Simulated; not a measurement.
# Pr2O2Br2, PBE: a self-consistent calculation at fixed positions

Program: an electronic-structure code (development build), plane waves with its own PAW datasets. The cell is a known structure type with other elements put in, then strained and with its atoms displaced. It was generated, and needn't be a real material.

## Input

Lengths are in Å, energies in eV and positions fractional. Keys for the starting density, mixing and convergence are left out.

```yaml
crystal:
  lattice:
    - [3.938047, 0.099809, -0.032364]
    - [0.099809, 4.123523, 0.00543]
    - [-0.061384, 0.010299, 7.530438]
  atoms:
    - { symbol: Pr, position: [0.033355, 0.512266, 0.167638] }
    - { symbol: Pr, position: [0.532028, 0.978147, 0.816391] }
    - { symbol: O, position: [0.9891, 0.007581, 0.994729] }
    - { symbol: O, position: [0.479817, 0.477682, 0.986838] }
    - { symbol: Br, position: [0.990174, 0.515259, 0.63777] }
    - { symbol: Br, position: [0.483471, 0.012548, 0.372522] }
kpoints:
  mp_grid: { grid: [5, 5, 3], shift: [0.0, 0.0, 0.0] }
magnetization:
  spin_polarized: false
scf:
  occupations: { method: fermi_dirac }
  lower_state_search: "off"
hamiltonian:
  pseudopotentials: { kind: paw }
  xc: pbe
basis:
  ecutwfc: 420
```

## Result

- Free energy: -20580.6480 eV per cell, -3430.1080 eV per atom (its zero depends on the PAW datasets)
- Energy extrapolated to zero smearing: -20580.1685 eV per cell
- Valence electrons: 52
- k-points at the start of the run: 38
- Spin: not polarised

Electrons near each atom are the smooth valence density's integral over a sphere (radii in Å: Pr 1.40, O 0.95, Br 1.40). The spheres may overlap, only waves up to 11 Å⁻¹ are summed, and the values aren't ionic charges.

| Atom | Electrons |
|---|---|
| Pr 1 | 10.42 |
| Pr 2 | 10.44 |
| O 3 | 5.66 |
| O 4 | 5.66 |
| Br 5 | 6.16 |
| Br 6 | 6.14 |

Long-wave Fourier components of the smooth valence density, as its integral over the cell times exp(-iG·r), in electrons:

| h k l | d, Å | Re | Im |
|---|---|---|---|
| 0 0 1 | 7.530 | 13.4 | 1.45 |
| 0 1 0 | 4.120 | 0.00 | 0.81 |
| 1 0 0 | 3.934 | 0.03 | -0.55 |
| 0 0 2 | 3.765 | 0.73 | 0.36 |
| 0 1 1 | 3.619 | -1.64 | 6.23 |
| 0 1 -1 | 3.609 | 0.09 | -6.83 |
| 1 0 -1 | 3.511 | 3.71 | 6.36 |
| 1 0 1 | 3.463 | -2.08 | -6.92 |
| 1 1 0 | 2.918 | -7.28 | 3.18 |
| 0 1 2 | 2.784 | -0.01 | 11.0 |
| 1 -1 0 | 2.777 | -5.96 | 1.93 |
| 0 1 -2 | 2.775 | -0.76 | -14.0 |
| 1 0 -2 | 2.743 | 1.67 | 12.5 |
| 1 1 -1 | 2.730 | 6.50 | 2.04 |

This state isn't known to be the ground state.
